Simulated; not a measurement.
# Se6EuBiCs2, a composed functional: a self-consistent calculation at fixed positions

Program: an electronic-structure code (development build), plane waves with its own PAW datasets. The cell is a known structure type with other elements put in, then strained and with its atoms displaced. It was generated, and needn't be a real material.

## Input

Lengths are in Å, energies in eV and positions fractional. Keys for the starting density, mixing and convergence are left out.

```yaml
crystal:
  lattice:
    - [0.057694, 5.206577, 5.385338]
    - [5.429294, 0.040858, 5.402175]
    - [5.337588, 5.131709, 0.132563]
  atoms:
    - { symbol: Se, position: [0.738522, 0.214979, 0.265139] }
    - { symbol: Se, position: [0.234153, 0.748859, 0.246925] }
    - { symbol: Se, position: [0.252823, 0.765869, 0.745616] }
    - { symbol: Se, position: [0.707825, 0.25714, 0.758932] }
    - { symbol: Se, position: [0.204136, 0.256513, 0.797504] }
    - { symbol: Se, position: [0.773887, 0.733147, 0.268366] }
    - { symbol: Eu, position: [0.483823, 0.47471, 0.519157] }
    - { symbol: Bi, position: [0.993542, 0.046616, 0.964244] }
    - { symbol: Cs, position: [0.254752, 0.266318, 0.230633] }
    - { symbol: Cs, position: [0.751393, 0.75686, 0.781436] }
kpoints:
  mp_grid: { grid: [3, 3, 3], shift: [0.5, 0.5, 0.5] }
magnetization:
  spin_polarized: false
scf:
  occupations: { method: fermi_dirac, width: 0.052 }
  lower_state_search: standard
hamiltonian:
  pseudopotentials: { kind: paw }
  xc: { exchange: r2scan, correlation: pbe }
basis:
  ecutwfc: 500
```

## Result

- Free energy: -65423.5044 eV per cell, -6542.3504 eV per atom (its zero depends on the PAW datasets)
- Energy extrapolated to zero smearing: -65423.4765 eV per cell
- Valence electrons: 146
- k-points at the start of the run: 14
- Spin: not polarised

Electrons near each atom are the smooth valence density's integral over a sphere (radii in Å: Se 1.40, Eu 1.40, Bi 1.40, Cs 1.40). The spheres may overlap, only waves up to 11 Å⁻¹ are summed, and the values aren't ionic charges.

| Atom | Electrons |
|---|---|
| Se 1 | 15.11 |
| Se 2 | 15.01 |
| Se 3 | 15.02 |
| Se 4 | 15.30 |
| Se 5 | 15.40 |
| Se 6 | 14.90 |
| Eu 7 | 14.94 |
| Bi 8 | 13.02 |
| Cs 9 | 6.71 |
| Cs 10 | 6.73 |

Long-wave Fourier components of the smooth valence density, as its integral over the cell times exp(-iG·r), in electrons:

| h k l | d, Å | Re | Im |
|---|---|---|---|
| 1 1 1 | 6.178 | 1.76 | -2.17 |
| 0 1 0 | 6.113 | -0.96 | -5.55 |
| 1 0 0 | 6.093 | 0.59 | -0.98 |
| 0 0 1 | 5.976 | 1.82 | 3.80 |
| 0 1 1 | 5.353 | 40.4 | -5.52 |
| 1 1 0 | 5.325 | 39.6 | 5.84 |
| 1 0 1 | 5.148 | 40.4 | -5.09 |
| 1 2 1 | 3.829 | 4.87 | 0.84 |
| 2 1 1 | 3.743 | 5.94 | -3.60 |
| 1 -1 0 | 3.723 | 3.70 | -0.34 |
| 1 0 -1 | 3.723 | 5.53 | -2.12 |
| 1 1 2 | 3.698 | 2.91 | -10.4 |
| 0 1 -1 | 3.661 | 2.49 | -5.38 |
| 2 2 1 | 3.245 | 0.71 | -5.64 |

This state isn't known to be the ground state.
